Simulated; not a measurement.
# Se6Ru4, PBE: a self-consistent calculation at fixed positions

Program: an electronic-structure code (development build), plane waves with its own PAW datasets. The cell is a known structure type with other elements put in, at an estimated volume. It was generated, and needn't be a real material.

## Input

Lengths are in Å, energies in eV and positions fractional. Keys for the starting density, mixing and convergence are left out.

```yaml
crystal:
  lattice:
    - [3.423423, 5.790803, 0.0]
    - [3.423423, -5.790803, 0.0]
    - [0.0, 0.0, -6.12847]
  atoms:
    - { symbol: Se, position: [0.2475, 0.2475, 0.5] }
    - { symbol: Se, position: [0.7525, 0.7525, 0.0] }
    - { symbol: Se, position: [0.6609, 0.0787, 0.4198] }
    - { symbol: Se, position: [0.3391, 0.9213, 0.9198] }
    - { symbol: Se, position: [0.9213, 0.3391, 0.9198] }
    - { symbol: Se, position: [0.0787, 0.6609, 0.4198] }
    - { symbol: Ru, position: [0.3252, 0.996, 0.5665] }
    - { symbol: Ru, position: [0.6748, 0.004, 0.0665] }
    - { symbol: Ru, position: [0.004, 0.6748, 0.0665] }
    - { symbol: Ru, position: [0.996, 0.3252, 0.5665] }
kpoints:
  mp_grid: { grid: [3, 3, 3], shift: [0.0, 0.0, 0.0] }
magnetization:
  spin_polarized: false
scf:
  occupations: { method: fermi_dirac }
  lower_state_search: "off"
hamiltonian:
  pseudopotentials: { kind: paw }
  xc: pbe
basis:
  ecutwfc: 420
```

## Result

- Free energy: -56323.2031 eV per cell, -5632.3203 eV per atom (its zero depends on the PAW datasets)
- Energy extrapolated to zero smearing: -56323.1062 eV per cell
- Valence electrons: 160
- k-points at the start of the run: 8
- Spin: not polarised

Electrons near each atom are the smooth valence density's integral over a sphere (radii in Å: Se 1.40, Ru 1.40). The spheres may overlap, only waves up to 11 Å⁻¹ are summed, and the values aren't ionic charges.

| Atom | Electrons |
|---|---|
| Se 1 | 16.13 |
| Se 2 | 16.13 |
| Se 3 | 15.70 |
| Se 4 | 15.70 |
| Se 5 | 15.70 |
| Se 6 | 15.70 |
| Ru 7 | 16.08 |
| Ru 8 | 16.08 |
| Ru 9 | 16.08 |
| Ru 10 | 16.08 |

Long-wave Fourier components of the smooth valence density, as its integral over the cell times exp(-iG·r), in electrons:

| h k l | d, Å | Re | Im |
|---|---|---|---|
| 0 1 0 | 5.894 | 25.5 | 0.00 |
| 1 0 0 | 5.894 | 25.5 | 0.00 |
| 1 -1 0 | 5.791 | -47.3 | 0.00 |
| 0 1 1 | 4.248 | 13.3 | 36.8 |
| 0 1 -1 | 4.248 | -13.3 | 36.8 |
| 1 0 1 | 4.248 | 13.3 | 36.8 |
| 1 0 -1 | 4.248 | -13.3 | 36.8 |
| 1 1 0 | 3.423 | -45.1 | 0.00 |
| 1 -2 0 | 3.363 | -44.4 | 0.00 |
| 2 -1 0 | 3.363 | -44.4 | 0.00 |
| 0 0 2 | 3.064 | 71.9 | 7.93 |
| 1 1 1 | 2.989 | 34.9 | -5.31 |
| 1 1 -1 | 2.989 | -34.9 | -5.31 |
| 1 -2 1 | 2.948 | 23.6 | -11.2 |

This state isn't known to be the ground state.
